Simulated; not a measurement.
# SmO6C3H3, a composed functional +U: a self-consistent calculation at fixed positions

Program: an electronic-structure code (development build), plane waves with its own PAW datasets. The cell is strained, with displaced atoms. It was generated, and needn't be a real material.

## Input

Lengths are in Å, energies in eV and positions fractional. Keys for the starting density, mixing and convergence are left out.

```yaml
crystal:
  lattice:
    - [5.426896, 3.12437, 1.381072]
    - [-5.408752, 3.103962, 1.356051]
    - [-0.008601, -6.230903, 1.374375]
  atoms:
    - { symbol: Sm, position: [0.836709, 0.824123, 0.830189] }
    - { symbol: O, position: [0.944078, 0.555359, 0.95376] }
    - { symbol: O, position: [0.938855, 0.95647, 0.552549] }
    - { symbol: O, position: [0.580837, 0.985369, 0.985313] }
    - { symbol: O, position: [0.254731, 0.512381, 0.249218] }
    - { symbol: O, position: [0.278519, 0.254395, 0.514956] }
    - { symbol: O, position: [0.53242, 0.255394, 0.261367] }
    - { symbol: C, position: [0.216715, 0.684813, 0.217355] }
    - { symbol: C, position: [0.173617, 0.183591, 0.634121] }
    - { symbol: C, position: [0.688645, 0.225484, 0.232518] }
    - { symbol: H, position: [0.495593, 0.994419, 0.503274] }
    - { symbol: H, position: [0.479953, 0.495498, 0.037127] }
    - { symbol: H, position: [0.006391, 0.484411, 0.498609] }
kpoints:
  mp_grid: { grid: [5, 5, 5], shift: [0.0, 0.0, 0.5] }
magnetization:
  spin_polarized: false
scf:
  occupations: { method: fermi_dirac }
hamiltonian:
  pseudopotentials: { kind: paw }
  xc: { exchange: { rpbe: 0.44, b88: 0.56 }, correlation: lda }
  hubbard:
    projectors: all-electron-ortho-atomic
    sites: [{ species: Sm, l: f, u_eff: 3.63 }]
basis:
  ecutwfc: 420
```

## Result

- Free energy: -12612.3756 eV per cell, -970.1827 eV per atom (its zero depends on the PAW datasets)
- Energy extrapolated to zero smearing: -12612.2956 eV per cell
- Valence electrons: 67
- k-points at the start of the run: 63
- Spin: not polarised

Electrons near each atom are the smooth valence density's integral over a sphere (radii in Å: Sm 1.40, O 0.95, C 1.06, H 0.66). The spheres may overlap, only waves up to 11 Å⁻¹ are summed, and the values aren't ionic charges.

| Atom | Electrons |
|---|---|
| Sm 1 | 13.50 |
| O 2 | 5.98 |
| O 3 | 6.05 |
| O 4 | 6.12 |
| O 5 | 5.94 |
| O 6 | 5.91 |
| O 7 | 6.17 |
| C 8 | 5.29 |
| C 9 | 5.37 |
| C 10 | 6.30 |
| H 11 | 0.77 |
| H 12 | 0.59 |
| H 13 | 0.79 |

Eigenvalues of the Hubbard occupation matrices (for one spin):

- Sm 1 4f: 0.01 0.01 0.01 0.01 0.68 1.00 1.00

Long-wave Fourier components of the smooth valence density, as its integral over the cell times exp(-iG·r), in electrons:

| h k l | d, Å | Re | Im |
|---|---|---|---|
| 1 -1 0 | 5.418 | 9.51 | -1.25 |
| 1 0 -1 | 5.410 | 10.9 | -1.11 |
| 0 1 -1 | 5.392 | 10.1 | 1.11 |
| 1 0 0 | 3.771 | 4.27 | 3.41 |
| 0 0 1 | 3.765 | 3.14 | -0.29 |
| 0 1 0 | 3.758 | 3.98 | 0.53 |
| 2 -1 -1 | 3.130 | -2.20 | -0.18 |
| 1 -2 1 | 3.120 | -7.30 | -3.10 |
| 1 1 -2 | 3.115 | -6.34 | -1.47 |
| 1 -1 1 | 3.096 | -10.3 | 14.9 |
| 1 -1 -1 | 3.088 | -12.4 | -15.1 |
| 1 1 -1 | 3.085 | -11.0 | 14.7 |
| 2 -2 0 | 2.709 | 16.9 | -0.05 |
| 2 0 -2 | 2.705 | 16.9 | 2.08 |

This state isn't known to be the ground state.
